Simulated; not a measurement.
# Si6Ag4Li6, r2SCAN: a self-consistent calculation at fixed positions

Program: an electronic-structure code (development build), plane waves with its own PAW datasets. The cell is strained, with displaced atoms. It was generated, and needn't be a real material.

## Input

Lengths are in Å, energies in eV and positions fractional. Keys for the starting density, mixing and convergence are left out.

```yaml
crystal:
  lattice:
    - [6.408549, -0.042878, -0.029501]
    - [-0.042878, 5.756797, -0.273326]
    - [-0.030032, -0.278246, 6.186584]
  atoms:
    - { symbol: Si, position: [0.279607, 0.231999, 0.216559] }
    - { symbol: Si, position: [0.223422, 0.291941, 0.764171] }
    - { symbol: Si, position: [0.772808, 0.757046, 0.745141] }
    - { symbol: Si, position: [0.784247, 0.729501, 0.236376] }
    - { symbol: Ag, position: [0.030808, 0.021224, 0.989117] }
    - { symbol: Ag, position: [0.526513, 0.001657, 0.511552] }
    - { symbol: Ag, position: [0.509581, 0.48209, 0.008087] }
    - { symbol: Ag, position: [0.049065, 0.494541, 0.501828] }
    - { symbol: Li, position: [0.999285, 0.017032, 0.48925] }
    - { symbol: Li, position: [0.457569, 0.027244, 0.972628] }
    - { symbol: Li, position: [0.509279, 0.529945, 0.473478] }
    - { symbol: Li, position: [0.935031, 0.514811, 0.009745] }
    - { symbol: Si, position: [0.257623, 0.731236, 0.270992] }
    - { symbol: Si, position: [0.788683, 0.279235, 0.81343] }
    - { symbol: Li, position: [0.7724, 0.290771, 0.281898] }
    - { symbol: Li, position: [0.239233, 0.748048, 0.766656] }
kpoints:
  mp_grid: { grid: [3, 3, 3], shift: [0.0, 0.0, 0.0] }
magnetization:
  spin_polarized: false
scf:
  occupations: { method: fermi_dirac, width: 0.0449 }
  lower_state_search: "off"
hamiltonian:
  pseudopotentials: { kind: paw }
  xc: r2scan
basis:
  ecutwfc: 500
```

## Result

- Free energy: -35476.8780 eV per cell, -2217.3049 eV per atom (its zero depends on the PAW datasets)
- Energy extrapolated to zero smearing: -35476.8676 eV per cell
- Valence electrons: 118
- k-points at the start of the run: 14
- Spin: not polarised

Electrons near each atom are the smooth valence density's integral over a sphere (radii in Å: Si 1.40, Ag 1.40, Li 1.40). The spheres may overlap, only waves up to 11 Å⁻¹ are summed, and the values aren't ionic charges.

| Atom | Electrons |
|---|---|
| Si 1 | 3.46 |
| Si 2 | 3.45 |
| Si 3 | 3.22 |
| Si 4 | 3.29 |
| Ag 5 | 18.45 |
| Ag 6 | 18.16 |
| Ag 7 | 18.44 |
| Ag 8 | 18.42 |
| Li 9 | 2.95 |
| Li 10 | 3.12 |
| Li 11 | 2.98 |
| Li 12 | 3.78 |
| Si 13 | 3.28 |
| Si 14 | 3.45 |
| Li 15 | 2.94 |
| Li 16 | 3.01 |

Long-wave Fourier components of the smooth valence density, as its integral over the cell times exp(-iG·r), in electrons:

| h k l | d, Å | Re | Im |
|---|---|---|---|
| 1 0 0 | 6.408 | 1.16 | -4.23 |
| 0 0 1 | 6.166 | 1.55 | 1.31 |
| 0 1 0 | 5.738 | -2.19 | -4.68 |
| 1 0 -1 | 4.466 | -0.23 | -1.49 |
| 1 0 1 | 4.420 | 0.86 | 1.89 |
| 0 1 -1 | 4.409 | -0.27 | -7.98 |
| 1 -1 0 | 4.307 | 0.67 | 1.84 |
| 1 1 0 | 4.244 | -0.19 | 0.54 |
| 0 1 1 | 4.020 | -0.58 | -0.77 |
| 1 -1 1 | 3.639 | 46.5 | -14.4 |
| 1 1 -1 | 3.626 | 47.2 | -8.66 |
| 1 -1 -1 | 3.432 | 48.1 | -10.9 |
| 1 1 1 | 3.379 | 44.6 | -11.6 |
| 2 0 0 | 3.204 | 44.4 | -14.3 |

This state isn't known to be the ground state.
